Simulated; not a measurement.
# BTmGd3, PBE: a self-consistent calculation at fixed positions

Program: an electronic-structure code (development build), plane waves with its own PAW datasets. The cell is a known structure type with other elements put in, at an estimated volume. It was generated, and needn't be a real material.

## Input

Lengths are in Å, energies in eV and positions fractional. Keys for the starting density, mixing and convergence are left out.

```yaml
crystal:
  lattice:
    - [4.890169, 0.0, 0.0]
    - [0.0, 4.890169, 0.0]
    - [0.0, 0.0, 4.890169]
  atoms:
    - { symbol: B, position: [0.5, 0.5, 0.5] }
    - { symbol: Tm, position: [0.0, 0.0, 0.0] }
    - { symbol: Gd, position: [0.0, 0.5, 0.5] }
    - { symbol: Gd, position: [0.5, 0.0, 0.5] }
    - { symbol: Gd, position: [0.5, 0.5, 0.0] }
kpoints:
  mp_grid: { grid: [4, 4, 4], shift: [0.0, 0.0, 0.0] }
magnetization:
  spin_polarized: false
scf:
  occupations: { method: methfessel_paxton, width: 0.0634 }
  lower_state_search: "off"
hamiltonian:
  pseudopotentials: { kind: paw }
  xc: pbe
basis:
  ecutwfc: 420
```

## Result

- Free energy: -41040.7765 eV per cell, -8208.1553 eV per atom (its zero depends on the PAW datasets)
- Energy extrapolated to zero smearing: -41040.7730 eV per cell
- Valence electrons: 80
- k-points at the start of the run: 10
- Spin: not polarised

Electrons near each atom are the smooth valence density's integral over a sphere (radii in Å: B 1.15, Tm 1.40, Gd 1.40). The spheres may overlap, only waves up to 11 Å⁻¹ are summed, and the values aren't ionic charges.

| Atom | Electrons |
|---|---|
| B 1 | 2.92 |
| Tm 2 | 20.94 |
| Gd 3 | 16.06 |
| Gd 4 | 16.06 |
| Gd 5 | 16.06 |

Long-wave Fourier components of the smooth valence density, as its integral over the cell times exp(-iG·r), in electrons:

| h k l | d, Å | Re | Im |
|---|---|---|---|
| 0 0 1 | 4.890 | 2.73 | 0.00 |
| 0 1 0 | 4.890 | 2.73 | 0.00 |
| 1 0 0 | 4.890 | 2.73 | 0.00 |
| 0 1 1 | 3.458 | 7.05 | 0.00 |
| 0 1 -1 | 3.458 | 7.05 | 0.00 |
| 1 0 1 | 3.458 | 7.05 | 0.00 |
| 1 0 -1 | 3.458 | 7.05 | 0.00 |
| 1 1 0 | 3.458 | 7.05 | 0.00 |
| 1 -1 0 | 3.458 | 7.05 | 0.00 |
| 1 1 1 | 2.823 | 43.7 | 0.00 |
| 1 1 -1 | 2.823 | 43.7 | 0.00 |
| 1 -1 1 | 2.823 | 43.7 | 0.00 |
| 1 -1 -1 | 2.823 | 43.7 | 0.00 |
| 0 0 2 | 2.445 | 40.7 | 0.00 |

A later search on this cell and these settings reached a state 13 meV per atom lower, so the state above isn't the ground state.
